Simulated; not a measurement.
# Ru8Si2Ce2, PBE: a self-consistent calculation at fixed positions

Program: an electronic-structure code (development build), plane waves with its own PAW datasets. The cell is a known structure type with other elements put in, then strained and with its atoms displaced. It was generated, and needn't be a real material.

## Input

Lengths are in Å, energies in eV and positions fractional. Keys for the starting density, mixing and convergence are left out.

```yaml
crystal:
  lattice:
    - [5.54867, 0.033108, 0.085733]
    - [-2.745662, 4.72181, 0.023154]
    - [0.118742, 0.105584, 7.354653]
  atoms:
    - { symbol: Ru, position: [0.313372, 0.655517, 0.970962] }
    - { symbol: Ru, position: [0.684088, 0.352716, 0.984058] }
    - { symbol: Si, position: [0.324117, 0.665534, 0.468622] }
    - { symbol: Si, position: [0.705455, 0.318863, 0.473806] }
    - { symbol: Ru, position: [0.475537, 0.99658, 0.283237] }
    - { symbol: Ru, position: [0.471043, 0.481178, 0.244897] }
    - { symbol: Ru, position: [0.014958, 0.492318, 0.279615] }
    - { symbol: Ru, position: [0.003446, 0.501359, 0.7342] }
    - { symbol: Ru, position: [0.491413, 0.545486, 0.712658] }
    - { symbol: Ru, position: [0.530658, 0.972221, 0.740923] }
    - { symbol: Ce, position: [0.97607, 0.921764, 0.510966] }
    - { symbol: Ce, position: [0.008959, 0.017184, 0.993309] }
kpoints:
  mp_grid: { grid: [4, 4, 3], shift: [0.5, 0.0, 0.5] }
magnetization:
  spin_polarized: false
scf:
  occupations: { method: gaussian, width: 0.0308 }
  lower_state_search: "off"
hamiltonian:
  pseudopotentials: { kind: paw }
  xc: pbe
basis:
  ecutwfc: 420
```

## Result

- Free energy: -61449.1607 eV per cell, -5120.7634 eV per atom (its zero depends on the PAW datasets)
- Energy extrapolated to zero smearing: -61449.1566 eV per cell
- Valence electrons: 160
- k-points at the start of the run: 24
- Spin: not polarised

Electrons near each atom are the smooth valence density's integral over a sphere (radii in Å: Ru 1.40, Si 1.40, Ce 1.40). The spheres may overlap, only waves up to 11 Å⁻¹ are summed, and the values aren't ionic charges.

| Atom | Electrons |
|---|---|
| Ru 1 | 15.77 |
| Ru 2 | 15.36 |
| Si 3 | 5.34 |
| Si 4 | 4.80 |
| Ru 5 | 15.77 |
| Ru 6 | 15.47 |
| Ru 7 | 15.93 |
| Ru 8 | 15.71 |
| Ru 9 | 15.80 |
| Ru 10 | 15.79 |
| Ce 11 | 9.49 |
| Ce 12 | 9.33 |

Long-wave Fourier components of the smooth valence density, as its integral over the cell times exp(-iG·r), in electrons:

| h k l | d, Å | Re | Im |
|---|---|---|---|
| 0 0 1 | 7.350 | 11.5 | 4.05 |
| 1 0 0 | 4.810 | -21.6 | -3.23 |
| 1 -1 0 | 4.763 | -26.8 | 7.85 |
| 0 1 0 | 4.737 | -27.8 | 7.33 |
| 1 0 1 | 4.103 | -11.5 | -1.04 |
| 0 1 1 | 4.033 | -16.8 | -4.90 |
| 1 -1 1 | 4.021 | -12.9 | -0.66 |
| 1 -1 -1 | 3.974 | 2.90 | 1.81 |
| 1 0 -1 | 3.951 | -0.09 | -0.78 |
| 0 1 -1 | 3.932 | -0.43 | -4.21 |
| 0 0 2 | 3.675 | -27.5 | 6.76 |
| 1 0 2 | 2.980 | 21.0 | 4.71 |
| 0 1 2 | 2.944 | 14.9 | 1.03 |
| 1 -1 2 | 2.928 | 16.2 | -21.4 |

This state isn't known to be the ground state.
